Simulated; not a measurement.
# S2Na, r2SCAN: a self-consistent calculation at fixed positions

Program: an electronic-structure code (development build), plane waves with its own PAW datasets. The cell is a crystal's, with a point defect. It was generated, and needn't be a real material.

## Input

Lengths are in Å, energies in eV and positions fractional. Keys for the starting density, mixing and convergence are left out.

```yaml
crystal:
  lattice:
    - [3.896012, 0.007725, 0.001382]
    - [-1.941316, 3.407696, 0.01908]
    - [-1.943457, 1.171633, 6.772522]
  atoms:
    - { symbol: S, position: [0.262315, 0.744874, 0.770192] }
    - { symbol: S, position: [0.719971, 0.255851, 0.223089] }
    - { symbol: Na, position: [0.494099, 0.496482, 0.512558] }
kpoints:
  mp_grid: { grid: [5, 5, 3], shift: [0.5, 0.0, 0.0] }
magnetization:
  spin_polarized: false
scf:
  occupations: { method: fermi_dirac, width: 0.0576 }
  lower_state_search: "off"
hamiltonian:
  pseudopotentials: { kind: paw }
  xc: r2scan
basis:
  ecutwfc: 500
```

## Result

- Free energy: -3297.7991 eV per cell, -1099.2664 eV per atom (its zero depends on the PAW datasets)
- Energy extrapolated to zero smearing: -3297.7525 eV per cell
- Valence electrons: 21
- k-points at the start of the run: 38
- Spin: not polarised

Electrons near each atom are the smooth valence density's integral over a sphere (radii in Å: S 1.32, Na 1.40). The spheres may overlap, only waves up to 11 Å⁻¹ are summed, and the values aren't ionic charges.

| Atom | Electrons |
|---|---|
| S 1 | 4.84 |
| S 2 | 4.80 |
| Na 3 | 8.26 |

Long-wave Fourier components of the smooth valence density, as its integral over the cell times exp(-iG·r), in electrons:

| h k l | d, Å | Re | Im |
|---|---|---|---|
| 0 0 1 | 6.766 | -6.64 | 0.69 |
| 0 0 2 | 3.383 | 1.11 | -1.34 |
| 0 1 0 | 3.358 | -7.10 | -0.14 |
| 1 0 0 | 3.346 | -7.69 | -0.31 |
| 1 -1 -1 | 3.334 | -6.73 | -0.63 |
| 0 1 1 | 3.245 | 1.19 | -0.50 |
| 1 0 -1 | 3.208 | 1.16 | 0.60 |
| 1 -1 0 | 3.200 | 1.32 | -0.22 |
| 1 0 1 | 2.826 | 10.8 | 0.06 |
| 1 -1 -2 | 2.818 | 10.8 | 1.18 |
| 0 1 -1 | 2.816 | 10.8 | 0.55 |
| 0 1 2 | 2.627 | -7.10 | 0.81 |
| 1 0 -2 | 2.594 | -6.63 | -1.21 |
| 1 -1 1 | 2.590 | -7.27 | 0.31 |

This state isn't known to be the ground state.
